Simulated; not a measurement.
# Pt2In4, a composed functional: a self-consistent calculation at fixed positions

Program: an electronic-structure code (development build), plane waves with its own PAW datasets. The cell is strained, with displaced atoms. It was generated, and needn't be a real material.

## Input

Lengths are in Å, energies in eV and positions fractional. Keys for the starting density, mixing and convergence are left out.

```yaml
crystal:
  lattice:
    - [-3.283901, 0.118596, 3.180354]
    - [3.38341, -0.08945, 3.279863]
    - [-0.208046, 6.397204, 0.029146]
  atoms:
    - { symbol: Pt, position: [0.004679, 0.017094, 0.982276] }
    - { symbol: Pt, position: [0.505224, 0.505729, 0.501598] }
    - { symbol: In, position: [0.990351, 0.499678, 0.261455] }
    - { symbol: In, position: [0.51134, 0.99525, 0.757147] }
    - { symbol: In, position: [0.009863, 0.499488, 0.750054] }
    - { symbol: In, position: [0.478396, 0.005012, 0.247937] }
kpoints:
  mp_grid: { grid: [4, 4, 3], shift: [0.5, 0.5, 0.0] }
magnetization:
  spin_polarized: false
scf:
  occupations: { method: fermi_dirac }
  lower_state_search: "off"
hamiltonian:
  pseudopotentials: { kind: paw }
  xc: { exchange: r2scan, correlation: pbesol }
basis:
  ecutwfc: 500
```

## Result

- Free energy: -47587.0679 eV per cell, -7931.1780 eV per atom (its zero depends on the PAW datasets)
- Energy extrapolated to zero smearing: -47587.0233 eV per cell
- Valence electrons: 88
- k-points at the start of the run: 24
- Spin: not polarised

Electrons near each atom are the smooth valence density's integral over a sphere (radii in Å: Pt 1.40, In 1.40). The spheres may overlap, only waves up to 11 Å⁻¹ are summed, and the values aren't ionic charges.

| Atom | Electrons |
|---|---|
| Pt 1 | 17.10 |
| Pt 2 | 17.10 |
| In 3 | 11.45 |
| In 4 | 11.49 |
| In 5 | 11.48 |
| In 6 | 11.42 |

Long-wave Fourier components of the smooth valence density, as its integral over the cell times exp(-iG·r), in electrons:

| h k l | d, Å | Re | Im |
|---|---|---|---|
| 0 0 1 | 6.387 | -0.25 | 1.97 |
| 0 1 0 | 4.707 | -0.09 | -1.11 |
| 1 0 0 | 4.565 | 0.08 | -0.60 |
| 0 1 -1 | 3.859 | 27.8 | -3.20 |
| 1 0 1 | 3.807 | 24.2 | 0.46 |
| 0 1 1 | 3.723 | 26.4 | -0.56 |
| 1 0 -1 | 3.627 | 24.9 | -2.10 |
| 1 -1 0 | 3.327 | -8.77 | 0.48 |
| 1 1 0 | 3.229 | -8.79 | -2.94 |
| 0 0 2 | 3.194 | -8.90 | 3.99 |
| 1 -1 1 | 3.031 | -3.07 | 2.13 |
| 1 1 1 | 2.894 | -1.82 | 0.54 |
| 1 -1 -1 | 2.877 | 2.95 | -0.37 |
| 1 1 -1 | 2.869 | 1.73 | -1.88 |

This state isn't known to be the ground state.
